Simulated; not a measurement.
# Ca3C6Li2H2, r2SCAN: a self-consistent calculation at fixed positions

Program: an electronic-structure code (development build), plane waves with its own PAW datasets. The cell is a crystal's, with a point defect. It was generated, and needn't be a real material.

## Input

Lengths are in Å, energies in eV and positions fractional. Keys for the starting density, mixing and convergence are left out.

```yaml
crystal:
  lattice:
    - [6.971332, -0.035458, 0.075117]
    - [-0.035458, 7.008436, 0.08862]
    - [0.041301, 0.048726, 3.748259]
  atoms:
    - { symbol: Ca, position: [0.319196, 0.175206, 0.480745] }
    - { symbol: Ca, position: [0.803311, 0.335839, 0.500111] }
    - { symbol: Ca, position: [0.66905, 0.822292, 0.510372] }
    - { symbol: C, position: [0.635864, 0.139939, 0.010697] }
    - { symbol: C, position: [0.869837, 0.627268, 0.985367] }
    - { symbol: C, position: [0.378641, 0.869336, 0.0077] }
    - { symbol: C, position: [0.140629, 0.363426, 0.003783] }
    - { symbol: C, position: [0.003345, 0.499844, 0.010338] }
    - { symbol: C, position: [0.501855, 0.989505, 0.993076] }
    - { symbol: Li, position: [0.997818, 0.992509, 0.98318] }
    - { symbol: Li, position: [0.515299, 0.502421, 0.008698] }
    - { symbol: H, position: [0.007972, 0.021636, 0.500357] }
    - { symbol: H, position: [0.501005, 0.514152, 0.507888] }
kpoints:
  mp_grid: { grid: [3, 3, 5], shift: [0.5, 0.5, 0.0] }
magnetization:
  spin_polarized: false
scf:
  occupations: { method: methfessel_paxton, width: 0.2621 }
  lower_state_search: "off"
hamiltonian:
  pseudopotentials: { kind: paw }
  xc: r2scan
basis:
  ecutwfc: 500
```

## Result

- Free energy: -7416.3638 eV per cell, -570.4895 eV per atom (its zero depends on the PAW datasets)
- Energy extrapolated to zero smearing: -7416.3615 eV per cell
- Valence electrons: 62
- k-points at the start of the run: 23
- Spin: not polarised

Electrons near each atom are the smooth valence density's integral over a sphere (radii in Å: Ca 1.40, C 1.06, Li 1.40, H 0.66). The spheres may overlap, only waves up to 11 Å⁻¹ are summed, and the values aren't ionic charges.

| Atom | Electrons |
|---|---|
| Ca 1 | 8.46 |
| Ca 2 | 8.50 |
| Ca 3 | 8.47 |
| C 4 | 3.95 |
| C 5 | 4.10 |
| C 6 | 4.34 |
| C 7 | 3.94 |
| C 8 | 4.62 |
| C 9 | 4.93 |
| Li 10 | 2.65 |
| Li 11 | 2.72 |
| H 12 | 0.65 |
| H 13 | 0.66 |

Long-wave Fourier components of the smooth valence density, as its integral over the cell times exp(-iG·r), in electrons:

| h k l | d, Å | Re | Im |
|---|---|---|---|
| 0 1 0 | 7.006 | 3.12 | -7.24 |
| 1 0 0 | 6.970 | -5.22 | 8.08 |
| 1 -1 0 | 4.968 | -4.40 | -1.01 |
| 1 1 0 | 4.915 | -16.1 | -7.00 |
| 0 0 1 | 3.747 | -0.13 | -0.41 |
| 0 2 0 | 3.503 | -1.17 | 5.44 |
| 2 0 0 | 3.485 | -2.63 | 2.79 |
| 0 1 1 | 3.340 | -3.56 | 5.33 |
| 1 0 1 | 3.331 | 1.97 | -4.83 |
| 1 0 -1 | 3.270 | 4.34 | -5.67 |
| 0 1 -1 | 3.269 | -0.91 | 5.15 |
| 1 -2 0 | 3.143 | 8.11 | -3.21 |
| 2 -1 0 | 3.134 | -4.33 | -6.88 |
| 1 2 0 | 3.117 | -3.31 | -1.48 |

This state isn't known to be the ground state.
